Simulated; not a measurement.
# O6TaYBa2, PBE: a self-consistent calculation at fixed positions

Program: an electronic-structure code (development build), plane waves with its own PAW datasets. The cell matches entry 7117504 of the Crystallography Open Database, at 1.024 times its volume per atom.

## Input

Lengths are in Å, energies in eV and positions fractional. Keys for the starting density, mixing and convergence are left out.

```yaml
crystal:
  lattice:
    - [0.0, 5.932287, 0.0]
    - [5.932287, 0.0, 0.0]
    - [2.966144, 2.966144, -4.207165]
  atoms:
    - { symbol: O, position: [0.278, 0.242, 0.0] }
    - { symbol: O, position: [0.242, 0.722, 1.0] }
    - { symbol: O, position: [0.722, 0.758, 0.0] }
    - { symbol: O, position: [0.758, 0.278, 0.0] }
    - { symbol: Ta, position: [0.5, 0.5, 0.0] }
    - { symbol: O, position: [0.269, 0.269, 0.462] }
    - { symbol: O, position: [0.731, 0.731, 0.538] }
    - { symbol: "Y", position: [0.0, 0.0, 0.0] }
    - { symbol: Ba, position: [0.75, 0.25, 0.5] }
    - { symbol: Ba, position: [0.25, 0.75, 0.5] }
kpoints:
  mp_grid: { grid: [4, 4, 4], shift: [0.0, 0.0, 0.0] }
magnetization:
  spin_polarized: false
scf:
  occupations: { method: fermi_dirac }
  lower_state_search: "off"
hamiltonian:
  pseudopotentials: { kind: paw }
  xc: pbe
basis:
  ecutwfc: 420
```

## Result

- Free energy: -29101.3778 eV per cell, -2910.1378 eV per atom (its zero depends on the PAW datasets)
- Energy extrapolated to zero smearing: -29101.3778 eV per cell
- Valence electrons: 80
- k-points at the start of the run: 14
- Spin: not polarised

Electrons near each atom are the smooth valence density's integral over a sphere (radii in Å: O 0.95, Ta 1.40, Y 1.40, Ba 1.40). The spheres may overlap, only waves up to 11 Å⁻¹ are summed, and the values aren't ionic charges.

| Atom | Electrons |
|---|---|
| O 1 | 5.74 |
| O 2 | 5.74 |
| O 3 | 5.74 |
| O 4 | 5.74 |
| Ta 5 | 11.93 |
| O 6 | 5.75 |
| O 7 | 5.75 |
| Y 8 | 9.26 |
| Ba 9 | 7.38 |
| Ba 10 | 7.38 |

Long-wave Fourier components of the smooth valence density, as its integral over the cell times exp(-iG·r), in electrons:

| h k l | d, Å | Re | Im |
|---|---|---|---|
| 0 1 0 | 4.848 | -4.28 | 0.00 |
| 0 1 1 | 4.848 | -4.28 | 0.00 |
| 1 0 0 | 4.848 | -4.28 | 0.00 |
| 1 0 1 | 4.848 | -4.28 | 0.00 |
| 0 0 1 | 4.207 | 15.8 | 0.00 |
| 1 1 1 | 4.195 | 15.2 | 0.00 |
| 1 -1 0 | 4.195 | 15.2 | 0.00 |
| 1 1 0 | 2.970 | 9.36 | 0.00 |
| 1 1 2 | 2.970 | 9.36 | 0.00 |
| 1 -1 1 | 2.970 | 9.36 | 0.00 |
| 1 -1 -1 | 2.970 | 9.36 | 0.00 |
| 0 2 1 | 2.966 | 9.84 | 0.00 |
| 2 0 1 | 2.966 | 9.84 | 0.00 |
| 0 1 2 | 2.536 | 0.96 | 0.00 |

This state isn't known to be the ground state.
